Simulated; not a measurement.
# Ni2F4, r2SCAN: a self-consistent calculation at fixed positions

Program: an electronic-structure code (development build), plane waves with its own PAW datasets. The cell is a known structure type with other elements put in, at an estimated volume. It was generated, and needn't be a real material.

## Input

Lengths are in Å, energies in eV and positions fractional. Keys for the starting density, mixing and convergence are left out.

```yaml
crystal:
  lattice:
    - [4.62859246, 0.0, 0.0]
    - [0.0, 4.62859246, 0.0]
    - [0.0, 0.0, 3.2611841]
  atoms:
    - { symbol: Ni, position: [0.0, 0.0, 0.0] }
    - { symbol: Ni, position: [0.5, 0.5, 0.5] }
    - { symbol: F, position: [0.3, 0.3, 0.0] }
    - { symbol: F, position: [0.2, 0.8, 0.5] }
    - { symbol: F, position: [0.7, 0.7, 0.0] }
    - { symbol: F, position: [0.8, 0.2, 0.5] }
kpoints:
  mp_grid: { grid: [4, 4, 6], shift: [0.0, 0.0, 0.5] }
magnetization:
  spin_polarized: false
scf:
  occupations: { method: gaussian, width: 0.1151 }
  lower_state_search: "off"
hamiltonian:
  pseudopotentials: { kind: paw }
  xc: r2scan
basis:
  ecutwfc: 500
```

## Result

- Free energy: -14927.9956 eV per cell, -2487.9993 eV per atom (its zero depends on the PAW datasets)
- Energy extrapolated to zero smearing: -14927.9718 eV per cell
- Valence electrons: 64
- k-points at the start of the run: 18
- Spin: not polarised

Electrons near each atom are the smooth valence density's integral over a sphere (radii in Å: Ni 1.38, F 0.96). The spheres may overlap, only waves up to 11 Å⁻¹ are summed, and the values aren't ionic charges.

| Atom | Electrons |
|---|---|
| Ni 1 | 17.43 |
| Ni 2 | 17.43 |
| F 3 | 6.71 |
| F 4 | 6.71 |
| F 5 | 6.71 |
| F 6 | 6.71 |

Long-wave Fourier components of the smooth valence density, as its integral over the cell times exp(-iG·r), in electrons:

| h k l | d, Å | Re | Im |
|---|---|---|---|
| 1 1 0 | 3.273 | 30.0 | 0.00 |
| 1 -1 0 | 3.273 | 30.0 | 0.00 |
| 0 1 1 | 2.666 | 19.1 | 0.00 |
| 0 1 -1 | 2.666 | 19.1 | 0.00 |
| 1 0 1 | 2.666 | 19.1 | 0.00 |
| 1 0 -1 | 2.666 | 19.1 | 0.00 |
| 0 2 0 | 2.314 | 8.66 | 0.00 |
| 2 0 0 | 2.314 | 8.66 | 0.00 |
| 1 1 1 | 2.310 | -16.5 | 0.00 |
| 1 1 -1 | 2.310 | -16.5 | 0.00 |
| 1 -1 1 | 2.310 | 16.5 | 0.00 |
| 1 -1 -1 | 2.310 | 16.5 | 0.00 |
| 1 2 0 | 2.070 | 9.28 | 0.00 |
| 1 -2 0 | 2.070 | -9.28 | 0.00 |

This state isn't known to be the ground state.
